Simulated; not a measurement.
# N4Rh4Si4, BLYP: a self-consistent calculation at fixed positions

Program: an electronic-structure code (development build), plane waves with its own PAW datasets. The cell is a known structure type with other elements put in, at an estimated volume. It was generated, and needn't be a real material.

## Input

Lengths are in Å, energies in eV and positions fractional. Keys for the starting density, mixing and convergence are left out.

```yaml
crystal:
  lattice:
    - [5.783524, 0.0, 0.0]
    - [0.0, 3.668498, 0.0]
    - [0.0, 0.0, 6.811221]
  atoms:
    - { symbol: "N", position: [0.0068, 0.25, 0.1806] }
    - { symbol: "N", position: [0.4932, 0.75, 0.6806] }
    - { symbol: "N", position: [0.5068, 0.25, 0.3194] }
    - { symbol: "N", position: [0.9932, 0.75, 0.8194] }
    - { symbol: Rh, position: [0.1372, 0.25, 0.5526] }
    - { symbol: Rh, position: [0.3628, 0.75, 0.0526] }
    - { symbol: Rh, position: [0.6372, 0.25, 0.9474] }
    - { symbol: Rh, position: [0.8628, 0.75, 0.4474] }
    - { symbol: Si, position: [0.7493, 0.25, 0.6181] }
    - { symbol: Si, position: [0.7507, 0.75, 0.1181] }
    - { symbol: Si, position: [0.2493, 0.25, 0.8819] }
    - { symbol: Si, position: [0.2507, 0.75, 0.3819] }
kpoints:
  mp_grid: { grid: [3, 5, 3], shift: [0.0, 0.0, 0.0] }
magnetization:
  spin_polarized: false
scf:
  occupations: { method: tetrahedron }
  lower_state_search: "off"
hamiltonian:
  pseudopotentials: { kind: paw }
  xc: blyp
basis:
  ecutwfc: 420
```

## Result

- Free energy: -29755.1090 eV per cell, -2479.5924 eV per atom (its zero depends on the PAW datasets)
- Valence electrons: 104
- k-points at the start of the run: 12
- Spin: not polarised

Electrons near each atom are the smooth valence density's integral over a sphere (radii in Å: N 1.02, Rh 1.40, Si 1.40). The spheres may overlap, only waves up to 11 Å⁻¹ are summed, and the values aren't ionic charges.

| Atom | Electrons |
|---|---|
| N 1 | 4.47 |
| N 2 | 4.47 |
| N 3 | 4.47 |
| N 4 | 4.47 |
| Rh 5 | 16.82 |
| Rh 6 | 16.82 |
| Rh 7 | 16.82 |
| Rh 8 | 16.82 |
| Si 9 | 3.93 |
| Si 10 | 3.93 |
| Si 11 | 3.93 |
| Si 12 | 3.93 |

Long-wave Fourier components of the smooth valence density, as its integral over the cell times exp(-iG·r), in electrons:

| h k l | d, Å | Re | Im |
|---|---|---|---|
| 1 0 1 | 4.409 | -26.4 | 0.00 |
| 1 0 -1 | 4.409 | -26.4 | 0.00 |
| 0 0 2 | 3.406 | 28.3 | 0.00 |
| 0 1 1 | 3.230 | 5.36 | 0.00 |
| 0 1 -1 | 3.230 | -5.36 | 0.00 |
| 1 0 2 | 2.935 | -16.1 | 0.00 |
| 1 0 -2 | 2.935 | 16.1 | 0.00 |
| 2 0 0 | 2.892 | 2.87 | 0.00 |
| 1 1 1 | 2.820 | 26.4 | 0.00 |
| 1 1 -1 | 2.820 | 26.4 | 0.00 |
| 1 -1 1 | 2.820 | -26.4 | 0.00 |
| 1 -1 -1 | 2.820 | -26.4 | 0.00 |
| 2 0 1 | 2.662 | 11.3 | 0.00 |
| 2 0 -1 | 2.662 | -11.3 | 0.00 |

This state isn't known to be the ground state.
